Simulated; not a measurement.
# SrHg2O6, a composed functional: a self-consistent calculation at fixed positions

Program: an electronic-structure code (development build), plane waves with its own PAW datasets. The cell is a known structure type with other elements put in, then strained and with its atoms displaced. It was generated, and needn't be a real material.

## Input

Lengths are in Å, energies in eV and positions fractional. Keys for the starting density, mixing and convergence are left out.

```yaml
crystal:
  lattice:
    - [2.525727, 4.548499, -0.145931]
    - [-2.578095, 4.578734, -0.108584]
    - [-0.038009, -0.14955, 5.357164]
  atoms:
    - { symbol: Sr, position: [0.015128, 0.003389, 0.001371] }
    - { symbol: Hg, position: [0.332572, 0.329708, 0.522188] }
    - { symbol: Hg, position: [0.651596, 0.693095, 0.48569] }
    - { symbol: O, position: [0.348953, 0.622947, 0.305373] }
    - { symbol: O, position: [0.99615, 0.426235, 0.287391] }
    - { symbol: O, position: [0.620101, 0.027758, 0.319381] }
    - { symbol: O, position: [0.036334, 0.612171, 0.676235] }
    - { symbol: O, position: [0.611881, 0.352249, 0.743444] }
    - { symbol: O, position: [0.377954, 0.017329, 0.691952] }
kpoints:
  mp_grid: { grid: [3, 3, 2], shift: [0, 0, 0] }
magnetization:
  spin_polarized: false
scf:
  occupations: { method: fermi_dirac }
hamiltonian:
  pseudopotentials: { kind: paw }
  xc: { exchange: pbesol, correlation: pbesol, exx: { coeff: 0.308 } }
basis:
  ecutwfc: 420
```

## Result

The hybrid ran on the mesh above. Its free energy and density were then corrected to a 4×4×4 mesh, by adding the change that a PBEsol run showed between the two meshes.

- Free energy: -34309.2725 eV per cell, -3812.1414 eV per atom (its zero depends on the PAW datasets)
- Valence electrons: 86
- k-points at the start of the run: 10
- Spin: not polarised

Electrons near each atom are the smooth valence density's integral over a sphere (radii in Å: Sr 1.40, Hg 1.40, O 0.95). The spheres may overlap, only waves up to 11 Å⁻¹ are summed, and the values aren't ionic charges.

| Atom | Electrons |
|---|---|
| Sr 1 | 8.02 |
| Hg 2 | 20.71 |
| Hg 3 | 19.59 |
| O 4 | 5.67 |
| O 5 | 5.71 |
| O 6 | 5.83 |
| O 7 | 5.96 |
| O 8 | 5.68 |
| O 9 | 5.84 |

Long-wave Fourier components of the smooth valence density, as its integral over the cell times exp(-iG·r), in electrons:

| h k l | d, Å | Re | Im |
|---|---|---|---|
| 0 0 1 | 5.351 | -36.0 | 0.78 |
| 1 1 0 | 4.558 | -15.0 | 4.59 |
| 0 1 0 | 4.476 | -11.6 | -0.09 |
| 1 0 0 | 4.430 | -14.5 | -3.25 |
| 1 1 -1 | 3.570 | 25.8 | -3.44 |
| 1 0 -1 | 3.481 | 17.5 | 3.17 |
| 0 1 -1 | 3.458 | 12.1 | -3.34 |
| 0 1 1 | 3.409 | 21.1 | -1.73 |
| 1 1 1 | 3.378 | 20.3 | -2.21 |
| 1 0 1 | 3.347 | 22.9 | -0.36 |
| 0 0 2 | 2.675 | 6.37 | 0.17 |
| 1 2 0 | 2.625 | 17.0 | -3.25 |
| 2 1 0 | 2.597 | 15.0 | -0.29 |
| 1 -1 0 | 2.552 | 10.6 | 1.14 |

This state isn't known to be the ground state.
